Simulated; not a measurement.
# Co2Sb4, PBE +U: a self-consistent calculation at fixed positions

Program: an electronic-structure code (development build), plane waves with its own PAW datasets. The cell is a known structure type with other elements put in, at an estimated volume. It was generated, and needn't be a real material.

## Input

Lengths are in Å, energies in eV and positions fractional. Keys for the starting density, mixing and convergence are left out.

```yaml
crystal:
  lattice:
    - [5.912729, 0.0, 0.0]
    - [0.0, 6.630931, 0.0]
    - [0.0, 0.0, 3.158343]
  atoms:
    - { symbol: Co, position: [0.0, 0.0, 0.0] }
    - { symbol: Co, position: [0.5, 0.5, 0.5] }
    - { symbol: Sb, position: [0.1812, 0.359, 0.0] }
    - { symbol: Sb, position: [0.8188, 0.641, 0.0] }
    - { symbol: Sb, position: [0.6812, 0.141, 0.5] }
    - { symbol: Sb, position: [0.3188, 0.859, 0.5] }
kpoints:
  mp_grid: { grid: [3, 3, 6], shift: [0.5, 0.0, 0.5] }
magnetization:
  spin_polarized: false
scf:
  occupations: { method: fermi_dirac }
  lower_state_search: "off"
hamiltonian:
  pseudopotentials: { kind: paw }
  xc: pbe
  hubbard:
    projectors: all-electron-ortho-atomic
    sites: [{ species: Co, l: d, u_eff: 3.25 }]
basis:
  ecutwfc: 420
```

## Result

- Free energy: -36186.3126 eV per cell, -6031.0521 eV per atom (its zero depends on the PAW datasets)
- Energy extrapolated to zero smearing: -36186.2847 eV per cell
- Valence electrons: 94
- k-points at the start of the run: 12
- Spin: not polarised

Electrons near each atom are the smooth valence density's integral over a sphere (radii in Å: Co 1.39, Sb 1.40). The spheres may overlap, only waves up to 11 Å⁻¹ are summed, and the values aren't ionic charges.

| Atom | Electrons |
|---|---|
| Co 1 | 16.82 |
| Co 2 | 16.82 |
| Sb 3 | 13.16 |
| Sb 4 | 13.16 |
| Sb 5 | 13.16 |
| Sb 6 | 13.16 |

Eigenvalues of the Hubbard occupation matrices (for one spin):

- Co 1 3d: 0.58 0.70 0.92 0.93 0.94
- Co 2 3d: 0.58 0.70 0.92 0.93 0.94

Long-wave Fourier components of the smooth valence density, as its integral over the cell times exp(-iG·r), in electrons:

| h k l | d, Å | Re | Im |
|---|---|---|---|
| 1 1 0 | 4.413 | 17.4 | 0.00 |
| 1 -1 0 | 4.413 | 17.4 | 0.00 |
| 0 2 0 | 3.316 | 19.0 | 0.00 |
| 2 0 0 | 2.956 | 2.49 | 0.00 |
| 1 2 0 | 2.892 | 30.5 | 0.00 |
| 1 -2 0 | 2.892 | -30.5 | 0.00 |
| 0 1 1 | 2.851 | 3.15 | 0.00 |
| 0 1 -1 | 2.851 | 3.15 | 0.00 |
| 1 0 1 | 2.786 | 38.3 | 0.00 |
| 1 0 -1 | 2.786 | 38.3 | 0.00 |
| 2 1 0 | 2.700 | -19.1 | 0.00 |
| 2 -1 0 | 2.700 | 19.1 | 0.00 |
| 1 1 1 | 2.568 | -21.6 | 0.00 |
| 1 1 -1 | 2.568 | -21.6 | 0.00 |

This state isn't known to be the ground state.
